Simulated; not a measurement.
# RbO8S2Pd, PBEsol: a self-consistent calculation at fixed positions

Program: an electronic-structure code (development build), plane waves with its own PAW datasets. The cell is a known structure type with other elements put in, then strained and with its atoms displaced. It was generated, and needn't be a real material.

## Input

Lengths are in Å, energies in eV and positions fractional. Keys for the starting density, mixing and convergence are left out.

```yaml
crystal:
  lattice:
    - [4.201759, -0.00078, -0.000832]
    - [1.398226, 4.732101, -0.000626]
    - [0.237973, 2.096762, 8.558157]
  atoms:
    - { symbol: Rb, position: [0.993035, 0.505161, 0.99847] }
    - { symbol: O, position: [0.304637, 0.961941, 0.856286] }
    - { symbol: O, position: [0.668279, 0.047764, 0.135781] }
    - { symbol: O, position: [0.219658, 0.253815, 0.584125] }
    - { symbol: O, position: [0.805737, 0.770835, 0.40044] }
    - { symbol: O, position: [0.514043, 0.393685, 0.755636] }
    - { symbol: O, position: [0.47455, 0.625003, 0.240959] }
    - { symbol: S, position: [0.452379, 0.151821, 0.730902] }
    - { symbol: S, position: [0.548833, 0.875653, 0.276385] }
    - { symbol: O, position: [0.249262, 0.094037, 0.299279] }
    - { symbol: O, position: [0.728179, 0.923157, 0.681206] }
    - { symbol: Pd, position: [0.993638, 0.998759, 0.499315] }
kpoints:
  mp_grid: { grid: [5, 4, 2], shift: [0.0, 0.5, 0.0] }
magnetization:
  spin_polarized: false
scf:
  occupations: { method: fermi_dirac, width: 0.079 }
  lower_state_search: "off"
hamiltonian:
  pseudopotentials: { kind: paw }
  xc: pbesol
basis:
  ecutwfc: 420
```

## Result

- Free energy: -16374.2715 eV per cell, -1364.5226 eV per atom (its zero depends on the PAW datasets)
- Energy extrapolated to zero smearing: -16374.2074 eV per cell
- Valence electrons: 87
- k-points at the start of the run: 20
- Spin: not polarised

Electrons near each atom are the smooth valence density's integral over a sphere (radii in Å: Rb 1.40, O 0.95, S 1.32, Pd 1.40). The spheres may overlap, only waves up to 11 Å⁻¹ are summed, and the values aren't ionic charges.

| Atom | Electrons |
|---|---|
| Rb 1 | 7.45 |
| O 2 | 5.82 |
| O 3 | 5.86 |
| O 4 | 5.83 |
| O 5 | 5.99 |
| O 6 | 6.05 |
| O 7 | 5.88 |
| S 8 | 10.28 |
| S 9 | 10.50 |
| O 10 | 5.95 |
| O 11 | 5.90 |
| Pd 12 | 17.55 |

Long-wave Fourier components of the smooth valence density, as its integral over the cell times exp(-iG·r), in electrons:

| h k l | d, Å | Re | Im |
|---|---|---|---|
| 0 0 1 | 8.558 | -16.2 | -0.53 |
| 0 1 0 | 4.596 | 25.2 | -0.49 |
| 0 1 1 | 4.523 | -7.56 | -1.08 |
| 0 0 2 | 4.279 | -2.59 | -0.34 |
| 1 0 0 | 4.026 | 0.53 | -0.21 |
| 1 0 -1 | 3.705 | -15.6 | 0.16 |
| 0 1 -1 | 3.699 | -26.2 | 1.08 |
| 0 1 2 | 3.586 | -4.85 | 0.11 |
| 1 0 1 | 3.584 | -8.50 | -1.19 |
| 1 1 0 | 3.575 | -5.15 | 2.06 |
| 1 1 1 | 3.486 | -14.8 | -1.42 |
| 1 1 -1 | 3.139 | -1.23 | -2.70 |
| 1 0 -2 | 2.997 | 24.8 | -0.72 |
| 1 1 2 | 2.967 | 15.0 | 2.43 |

This state isn't known to be the ground state.
